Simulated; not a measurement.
# RuK2Cl6, r2SCAN: a self-consistent calculation at fixed positions

Program: an electronic-structure code (development build), plane waves with its own PAW datasets. The cell is a known structure type with other elements put in, at an estimated volume. It was generated, and needn't be a real material.

## Input

Lengths are in Å, energies in eV and positions fractional. Keys for the starting density, mixing and convergence are left out.

```yaml
crystal:
  lattice:
    - [0.0, 4.90901, 4.90901]
    - [4.90901, 0.0, 4.90901]
    - [4.90901, 4.90901, 0.0]
  atoms:
    - { symbol: Ru, position: [0.0, 0.0, 0.0] }
    - { symbol: K, position: [0.25, 0.25, 0.25] }
    - { symbol: K, position: [0.75, 0.75, 0.75] }
    - { symbol: Cl, position: [0.77, 0.23, 0.23] }
    - { symbol: Cl, position: [0.23, 0.77, 0.23] }
    - { symbol: Cl, position: [0.23, 0.77, 0.77] }
    - { symbol: Cl, position: [0.77, 0.23, 0.77] }
    - { symbol: Cl, position: [0.23, 0.23, 0.77] }
    - { symbol: Cl, position: [0.77, 0.77, 0.23] }
kpoints:
  mp_grid: { grid: [3, 3, 3], shift: [0.0, 0.0, 0.0] }
magnetization:
  spin_polarized: false
scf:
  occupations: { method: fermi_dirac, width: 0.0537 }
  lower_state_search: "off"
hamiltonian:
  pseudopotentials: { kind: paw }
  xc: r2scan
basis:
  ecutwfc: 500
```

## Result

- Free energy: -15489.2688 eV per cell, -1721.0299 eV per atom (its zero depends on the PAW datasets)
- Energy extrapolated to zero smearing: -15489.2111 eV per cell
- Valence electrons: 76
- k-points at the start of the run: 4
- Spin: not polarised

Electrons near each atom are the smooth valence density's integral over a sphere (radii in Å: Ru 1.40, K 1.40, Cl 1.28). The spheres may overlap, only waves up to 11 Å⁻¹ are summed, and the values aren't ionic charges.

| Atom | Electrons |
|---|---|
| Ru 1 | 15.54 |
| K 2 | 7.79 |
| K 3 | 7.79 |
| Cl 4 | 6.29 |
| Cl 5 | 6.29 |
| Cl 6 | 6.29 |
| Cl 7 | 6.29 |
| Cl 8 | 6.29 |
| Cl 9 | 6.29 |

Long-wave Fourier components of the smooth valence density, as its integral over the cell times exp(-iG·r), in electrons:

| h k l | d, Å | Re | Im |
|---|---|---|---|
| 0 0 1 | 5.668 | 17.9 | 0.00 |
| 0 1 0 | 5.668 | 17.9 | 0.00 |
| 1 0 0 | 5.668 | 17.9 | 0.00 |
| 1 1 1 | 5.668 | 17.9 | 0.00 |
| 0 1 1 | 4.909 | 10.3 | 0.00 |
| 1 0 1 | 4.909 | 10.3 | 0.00 |
| 1 1 0 | 4.909 | 10.3 | 0.00 |
| 0 1 -1 | 3.471 | 14.0 | 0.00 |
| 1 0 -1 | 3.471 | 14.0 | 0.00 |
| 1 1 2 | 3.471 | 14.0 | 0.00 |
| 1 2 1 | 3.471 | 14.0 | 0.00 |
| 1 -1 0 | 3.471 | 14.0 | 0.00 |
| 2 1 1 | 3.471 | 14.0 | 0.00 |
| 0 1 2 | 2.960 | 8.58 | 0.00 |

This state isn't known to be the ground state.
